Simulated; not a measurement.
# PrBaFe2O5, PBEsol: a self-consistent calculation at fixed positions

Program: an electronic-structure code (development build), plane waves with its own PAW datasets. The cell is a known structure type with other elements put in, at an estimated volume. It was generated, and needn't be a real material.

## Input

Lengths are in Å, energies in eV and positions fractional. Keys for the starting density, mixing and convergence are left out.

```yaml
crystal:
  lattice:
    - [3.934772, 0.0, 0.0]
    - [0.0, 3.92242, 0.0]
    - [0.0, 0.0, 7.580605]
  atoms:
    - { symbol: Pr, position: [0.0, 0.0, 0.5] }
    - { symbol: Ba, position: [0.0, 0.0, 0.0] }
    - { symbol: Fe, position: [0.5, 0.5, 0.25932] }
    - { symbol: Fe, position: [0.5, 0.5, 0.74068] }
    - { symbol: O, position: [0.5, 0.5, 0.0] }
    - { symbol: O, position: [0.5, 0.0, 0.30546] }
    - { symbol: O, position: [0.5, 0.0, 0.69454] }
    - { symbol: O, position: [0.0, 0.5, 0.30382] }
    - { symbol: O, position: [0.0, 0.5, 0.69618] }
kpoints:
  mp_grid: { grid: [5, 5, 3], shift: [0.5, 0.0, 0.5] }
magnetization:
  spin_polarized: false
scf:
  occupations: { method: fermi_dirac }
  lower_state_search: "off"
hamiltonian:
  pseudopotentials: { kind: paw }
  xc: pbesol
total_charge: 1
basis:
  ecutwfc: 420
```

## Result

- Free energy: -24424.3353 eV per cell, -2713.8150 eV per atom (its zero depends on the PAW datasets)
- Energy extrapolated to zero smearing: -24424.0403 eV per cell
- Valence electrons: 84
- k-points at the start of the run: 18
- Spin: not polarised

Electrons near each atom are the smooth valence density's integral over a sphere (radii in Å: Pr 1.40, Ba 1.40, Fe 1.40, O 0.95). The spheres may overlap, only waves up to 11 Å⁻¹ are summed, and the values aren't ionic charges.

| Atom | Electrons |
|---|---|
| Pr 1 | 10.32 |
| Ba 2 | 7.33 |
| Fe 3 | 16.04 |
| Fe 4 | 16.04 |
| O 5 | 5.56 |
| O 6 | 5.59 |
| O 7 | 5.59 |
| O 8 | 5.59 |
| O 9 | 5.59 |

Long-wave Fourier components of the smooth valence density, as its integral over the cell times exp(-iG·r), in electrons:

| h k l | d, Å | Re | Im |
|---|---|---|---|
| 0 0 1 | 7.581 | -6.58 | 0.00 |
| 1 0 0 | 3.935 | -18.0 | 0.00 |
| 0 1 0 | 3.922 | -18.0 | 0.00 |
| 0 0 2 | 3.790 | -23.3 | 0.00 |
| 1 0 1 | 3.492 | -5.67 | 0.00 |
| 1 0 -1 | 3.492 | -5.67 | 0.00 |
| 0 1 1 | 3.484 | -5.86 | 0.00 |
| 0 1 -1 | 3.484 | -5.86 | 0.00 |
| 1 1 0 | 2.778 | 16.8 | 0.00 |
| 1 -1 0 | 2.778 | 16.8 | 0.00 |
| 1 0 2 | 2.730 | 24.6 | 0.00 |
| 1 0 -2 | 2.730 | 24.6 | 0.00 |
| 0 1 2 | 2.726 | 24.8 | 0.00 |
| 0 1 -2 | 2.726 | 24.8 | 0.00 |

This state isn't known to be the ground state.
